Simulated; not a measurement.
# WBa2ZnO6, r2SCAN: a self-consistent calculation at fixed positions

Program: an electronic-structure code (development build), plane waves with its own PAW datasets. The cell is a slab in vacuum. It was generated, and needn't be a real material.

## Input

Lengths are in Å, energies in eV and positions fractional. Keys for the starting density, mixing and convergence are left out.

```yaml
crystal:
  lattice:
    - [5.908681, 0.0, 0.0]
    - [-3.193044, -9.850759, 0.0]
    - [0.0, 0.0, 10.842727]
  atoms:
    - { symbol: W, position: [0.984476, 0.041462, 0.025076], spin: 1.0 }
    - { symbol: Ba, position: [0.142842, 0.410821, 0.088007] }
    - { symbol: Ba, position: [0.502717, 0.140774, 0.189037] }
    - { symbol: Zn, position: [0.329823, 0.780496, 0.150807] }
    - { symbol: O, position: [0.049534, 0.141304, 0.188521] }
    - { symbol: O, position: [0.555815, 0.635515, 0.200947] }
    - { symbol: O, position: [0.667407, 0.420865, 0.093185] }
    - { symbol: O, position: [0.147031, 0.927128, 0.081922] }
    - { symbol: O, position: [0.965116, 0.630818, 0.214087] }
    - { symbol: O, position: [0.676468, 0.928132, 0.088678] }
kpoints:
  mp_grid: { grid: [3, 2, 1], shift: [0.5, 0.5, 0.0] }
magnetization:
  spin_polarized: true
scf:
  occupations: { method: gaussian, width: 0.1393 }
hamiltonian:
  pseudopotentials: { kind: paw }
  xc: r2scan
basis:
  ecutwfc: 500
```

## Result

- Free energy: -29053.4503 eV per cell, -2905.3450 eV per atom (its zero depends on the PAW datasets)
- Energy extrapolated to zero smearing: -29053.4212 eV per cell
- Valence electrons: 82
- k-points at the start of the run: 3
- Spin: collinear
- Total spin moment of the cell: about 0.0 μB

Electrons near each atom are the smooth valence density's integral over a sphere (radii in Å: W 1.40, Ba 1.40, Zn 1.40, O 0.95). The spheres may overlap, only waves up to 11 Å⁻¹ are summed, and the values aren't ionic charges. The spin moments are the program's own, from other spheres that don't overlap.

| Atom | Electrons | Spin moment, μB |
|---|---|---|
| W 1 | 12.60 | 0.63 |
| Ba 2 | 7.29 | 0.04 |
| Ba 3 | 7.31 | 0.02 |
| Zn 4 | 10.76 | 0.04 |
| O 5 | 5.60 | 0.10 |
| O 6 | 5.25 | -1.00 |
| O 7 | 5.36 | -0.72 |
| O 8 | 5.67 | 0.01 |
| O 9 | 5.24 | -0.98 |
| O 10 | 5.59 | 0.00 |

Long-wave Fourier components of the smooth valence density, as its integral over the cell times exp(-iG·r), in electrons:

| h k l | d, Å | Re | Im |
|---|---|---|---|
| 0 0 1 | 10.843 | 51.3 | -50.8 |
| 0 1 0 | 9.851 | 13.9 | 3.24 |
| 0 1 1 | 7.291 | 18.9 | -3.07 |
| 0 1 -1 | 7.291 | 7.38 | 2.69 |
| 1 -1 0 | 5.696 | 3.64 | 3.92 |
| 1 0 0 | 5.621 | 7.38 | -6.12 |
| 0 0 2 | 5.421 | -0.85 | -48.9 |
| 1 -1 1 | 5.043 | 5.41 | 8.65 |
| 1 -1 -1 | 5.043 | 5.77 | 1.61 |
| 1 0 1 | 4.990 | 3.58 | -1.76 |
| 1 0 -1 | 4.990 | 13.5 | -5.54 |
| 0 2 0 | 4.925 | 8.67 | -5.02 |
| 0 1 2 | 4.750 | 15.3 | -12.2 |
| 0 1 -2 | 4.750 | 5.13 | -0.45 |

This state isn't known to be the ground state.
